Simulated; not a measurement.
# Al, a composed functional: a self-consistent calculation at fixed positions

Program: an electronic-structure code (development build), plane waves with its own PAW datasets. The system is an isolated atom, molecule or cluster in a periodic box.

## Input

Lengths are in Å, energies in eV and positions fractional. Keys for the starting density, mixing and convergence are left out.

```yaml
crystal:
  lattice:
    - [8.952101, 0.0, 0.0]
    - [0.0, 9.386113, 0.0]
    - [0.0, 0.0, 9.911378]
  atoms:
    - { symbol: Al, position: [0.380653, 0.11813, 0.433447] }
kpoints:
  mp_grid: { grid: [1, 1, 1], shift: [0.0, 0.0, 0.0] }
magnetization:
  spin_polarized: false
scf:
  occupations: { method: fermi_dirac }
  lower_state_search: "off"
hamiltonian:
  pseudopotentials: { kind: paw }
  xc: { exchange: slater, correlation: pbe }
basis:
  ecutwfc: 420
```

## Result

- Free energy: -494.8190 eV per cell, -494.8190 eV per atom (its zero depends on the PAW datasets)
- Energy extrapolated to zero smearing: -494.6839 eV per cell
- Valence electrons: 3
- k-points at the start of the run: 1
- Spin: not polarised

Electrons near each atom are the smooth valence density's integral over a sphere (radii in Å: Al 1.40). The spheres may overlap, only waves up to 11 Å⁻¹ are summed, and the values aren't ionic charges.

| Atom | Electrons |
|---|---|
| Al 1 | 1.53 |

Long-wave Fourier components of the smooth valence density, as its integral over the cell times exp(-iG·r), in electrons:

| h k l | d, Å | Re | Im |
|---|---|---|---|
| 0 0 1 | 9.911 | -2.29 | -1.02 |
| 0 1 0 | 9.386 | 1.81 | -1.66 |
| 1 0 0 | 8.952 | -1.77 | -1.65 |
| 0 1 1 | 6.815 | -1.96 | 0.66 |
| 0 1 -1 | 6.815 | -0.82 | 1.89 |
| 1 0 1 | 6.643 | 0.80 | 1.87 |
| 1 0 -1 | 6.643 | 1.92 | 0.66 |
| 1 1 0 | 6.478 | -1.99 | -0.02 |
| 1 -1 0 | 6.478 | -0.16 | -1.99 |
| 1 1 1 | 5.423 | 1.53 | 0.69 |
| 1 1 -1 | 5.423 | 1.54 | -0.67 |
| 1 -1 1 | 5.423 | -0.56 | 1.59 |
| 1 -1 -1 | 5.423 | 0.80 | 1.48 |
| 0 0 2 | 4.956 | 1.00 | 1.11 |

This state isn't known to be the ground state.
